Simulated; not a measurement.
# SeO2Zn2, r2SCAN: a self-consistent calculation at fixed positions

Program: an electronic-structure code (development build), plane waves with its own PAW datasets. The cell is a known structure type with other elements put in, at an estimated volume. It was generated, and needn't be a real material.

## Input

Lengths are in Å, energies in eV and positions fractional. Keys for the starting density, mixing and convergence are left out.

```yaml
crystal:
  lattice:
    - [0.0, 3.49531, 0.0]
    - [3.49531, 0.0, 0.0]
    - [1.747655, 1.747655, -5.53719]
  atoms:
    - { symbol: Se, position: [0.0, 0.0, 0.0] }
    - { symbol: O, position: [0.25, 0.75, 0.5] }
    - { symbol: O, position: [0.75, 0.25, 0.5] }
    - { symbol: Zn, position: [0.34045, 0.34045, 0.3191] }
    - { symbol: Zn, position: [0.65955, 0.65955, 0.6809] }
kpoints:
  mp_grid: { grid: [5, 5, 3], shift: [0.5, 0.5, 0.5] }
magnetization:
  spin_polarized: false
scf:
  occupations: { method: fermi_dirac, width: 0.0131 }
  lower_state_search: "off"
hamiltonian:
  pseudopotentials: { kind: paw }
  xc: r2scan
basis:
  ecutwfc: 500
```

## Result

- Free energy: -13263.6703 eV per cell, -2652.7341 eV per atom (its zero depends on the PAW datasets)
- Energy extrapolated to zero smearing: -13263.6666 eV per cell
- Valence electrons: 52
- k-points at the start of the run: 24
- Spin: not polarised

Electrons near each atom are the smooth valence density's integral over a sphere (radii in Å: Se 1.40, O 0.95, Zn 1.40). The spheres may overlap, only waves up to 11 Å⁻¹ are summed, and the values aren't ionic charges.

| Atom | Electrons |
|---|---|
| Se 1 | 14.75 |
| O 2 | 5.66 |
| O 3 | 5.66 |
| Zn 4 | 11.57 |
| Zn 5 | 11.57 |

Long-wave Fourier components of the smooth valence density, as its integral over the cell times exp(-iG·r), in electrons:

| h k l | d, Å | Re | Im |
|---|---|---|---|
| 0 0 1 | 5.537 | -5.96 | 0.00 |
| 0 1 0 | 3.333 | 2.11 | 0.00 |
| 0 1 1 | 3.333 | 2.11 | 0.00 |
| 1 0 0 | 3.333 | 2.11 | 0.00 |
| 1 0 1 | 3.333 | 2.11 | 0.00 |
| 0 0 2 | 2.769 | 8.27 | 0.00 |
| 0 1 2 | 2.538 | 24.7 | 0.00 |
| 0 1 -1 | 2.538 | 24.7 | 0.00 |
| 1 0 2 | 2.538 | 24.7 | 0.00 |
| 1 0 -1 | 2.538 | 24.7 | 0.00 |
| 1 1 1 | 2.472 | 16.7 | 0.00 |
| 1 -1 0 | 2.472 | 16.7 | 0.00 |
| 1 1 0 | 2.257 | 9.77 | 0.00 |
| 1 1 2 | 2.257 | 9.77 | 0.00 |

This state isn't known to be the ground state.
